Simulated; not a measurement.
# Bi2Cm2, PBE0: a self-consistent calculation at fixed positions

Program: an electronic-structure code (development build), plane waves with its own PAW datasets. The cell is strained, with displaced atoms. It was generated, and needn't be a real material.

## Input

Lengths are in Å, energies in eV and positions fractional. Keys for the starting density, mixing and convergence are left out.

```yaml
crystal:
  lattice:
    - [-3.253049, 6.43331, 3.278421]
    - [3.22027, -0.008738, 3.263117]
    - [3.17703, 3.161394, 0.034503]
  atoms:
    - { symbol: Bi, position: [0.016847, 0.049085, 0.970099] }
    - { symbol: Bi, position: [0.493323, 0.483599, 0.991967] }
    - { symbol: Cm, position: [0.258526, 0.800185, 0.530943], spin: 7.0 }
    - { symbol: Cm, position: [0.734637, 0.221606, 0.55027], spin: -7.0 }
kpoints:
  mp_grid: { grid: [3, 5, 5], shift: [0, 0, 0] }
magnetization:
  spin_polarized: true
scf:
  occupations: { method: fermi_dirac }
hamiltonian:
  pseudopotentials: { kind: paw }
  xc: pbe0
basis:
  ecutwfc: 420
```

## Result

- Free energy: -57174.1234 eV per cell, -14293.5308 eV per atom (its zero depends on the PAW datasets)
- Energy extrapolated to zero smearing: -57174.1219 eV per cell
- Valence electrons: 66
- k-points at the start of the run: 38
- Spin: collinear
- Total spin moment of the cell: about 0.0 μB

Electrons near each atom are the smooth valence density's integral over a sphere (radii in Å: Bi 1.40, Cm 1.40). The spheres may overlap, only waves up to 11 Å⁻¹ are summed, and the values aren't ionic charges. The spin moments are the program's own, from other spheres that don't overlap.

| Atom | Electrons | Spin moment, μB |
|---|---|---|
| Bi 1 | 13.07 | 0.00 |
| Bi 2 | 13.17 | 0.01 |
| Cm 3 | 15.29 | 6.90 |
| Cm 4 | 15.21 | -6.93 |

Long-wave Fourier components of the smooth valence density, as its integral over the cell times exp(-iG·r), in electrons:

| h k l | d, Å | Re | Im |
|---|---|---|---|
| 1 0 0 | 7.484 | -2.40 | -2.05 |
| 0 1 0 | 3.909 | 5.39 | -4.50 |
| 0 1 1 | 3.864 | -4.13 | -1.39 |
| 1 0 1 | 3.820 | 0.33 | -0.15 |
| 2 0 0 | 3.742 | -3.36 | -2.22 |
| 1 -1 0 | 3.730 | -3.19 | -0.67 |
| 1 1 1 | 3.716 | -2.04 | 6.33 |
| 0 0 1 | 3.663 | -2.80 | 8.03 |
| 1 1 0 | 3.249 | 35.9 | -3.15 |
| 1 -1 -1 | 3.206 | 35.8 | 5.94 |
| 2 0 1 | 3.191 | 36.5 | -3.26 |
| 2 1 1 | 2.967 | 5.80 | -6.11 |
| 2 -1 0 | 2.962 | -1.87 | 0.72 |
| 1 0 -1 | 2.933 | 2.10 | -1.48 |

This state isn't known to be the ground state. An open f shell has many self-consistent states, and a run often ends in a higher one.
